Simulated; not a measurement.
# Ag2P4Ce2, PBE +U: a self-consistent calculation at fixed positions

Program: an electronic-structure code (development build), plane waves with its own PAW datasets. The cell is a known structure type with other elements put in, then strained and with its atoms displaced. It was generated, and needn't be a real material.

## Input

Lengths are in Å, energies in eV and positions fractional. Keys for the starting density, mixing and convergence are left out.

```yaml
crystal:
  lattice:
    - [4.021866, -0.020714, -0.027478]
    - [-0.020714, 3.954567, -0.086231]
    - [-0.070932, -0.222597, 10.492965]
  atoms:
    - { symbol: Ag, position: [0.745022, 0.273338, 0.000119] }
    - { symbol: Ag, position: [0.215993, 0.740885, 0.991383] }
    - { symbol: P, position: [0.206412, 0.255544, 0.17757] }
    - { symbol: P, position: [0.72673, 0.744515, 0.834612] }
    - { symbol: Ce, position: [0.265739, 0.26881, 0.751883] }
    - { symbol: Ce, position: [0.790251, 0.766076, 0.273242] }
    - { symbol: P, position: [0.753902, 0.253852, 0.4962] }
    - { symbol: P, position: [0.261264, 0.746571, 0.475357] }
kpoints:
  mp_grid: { grid: [5, 5, 2], shift: [0.0, 0.0, 0.5] }
magnetization:
  spin_polarized: true
scf:
  occupations: { method: gaussian, width: 0.0189 }
hamiltonian:
  pseudopotentials: { kind: paw }
  xc: pbe
  hubbard:
    projectors: all-electron-ortho-atomic
    sites: [{ species: Ce, l: f, u_eff: 7.49 }]
basis:
  ecutwfc: 420
```

## Result

- Free energy: -31357.8893 eV per cell, -3919.7362 eV per atom (its zero depends on the PAW datasets)
- Energy extrapolated to zero smearing: -31357.8890 eV per cell
- Valence electrons: 82
- k-points at the start of the run: 25
- Spin: collinear
- Total spin moment of the cell: about 0.0 μB

Electrons near each atom are the smooth valence density's integral over a sphere (radii in Å: Ag 1.40, P 1.39, Ce 1.40). The spheres may overlap, only waves up to 11 Å⁻¹ are summed, and the values aren't ionic charges. The spin moments are the program's own, from other spheres that don't overlap.

| Atom | Electrons | Spin moment, μB |
|---|---|---|
| Ag 1 | 18.23 | 0.00 |
| Ag 2 | 18.24 | 0.00 |
| P 3 | 4.54 | 0.01 |
| P 4 | 4.69 | -0.01 |
| Ce 5 | 9.32 | 0.97 |
| Ce 6 | 9.39 | -0.96 |
| P 7 | 4.17 | -0.03 |
| P 8 | 4.22 | 0.01 |

Long-wave Fourier components of the smooth valence density, as its integral over the cell times exp(-iG·r), in electrons:

| h k l | d, Å | Re | Im |
|---|---|---|---|
| 0 0 1 | 10.485 | 30.3 | 0.07 |
| 0 0 2 | 5.242 | 19.1 | 5.97 |
| 1 0 0 | 4.021 | 3.98 | 0.28 |
| 0 1 0 | 3.952 | -3.48 | 0.21 |
| 1 0 -1 | 3.772 | -5.46 | 2.56 |
| 0 1 -1 | 3.752 | -10.3 | 0.70 |
| 1 0 1 | 3.737 | 10.6 | -3.49 |
| 0 1 1 | 3.646 | 3.98 | -2.06 |
| 0 0 3 | 3.495 | 20.8 | 1.11 |
| 0 1 -2 | 3.223 | 4.20 | 0.38 |
| 1 0 -2 | 3.212 | 4.05 | 1.12 |
| 1 0 2 | 3.170 | -1.21 | 0.88 |
| 0 1 2 | 3.092 | -8.83 | 0.39 |
| 1 -1 0 | 2.834 | -15.7 | -3.76 |

This state isn't known to be the ground state. An open f shell has many self-consistent states, and a run often ends in a higher one.
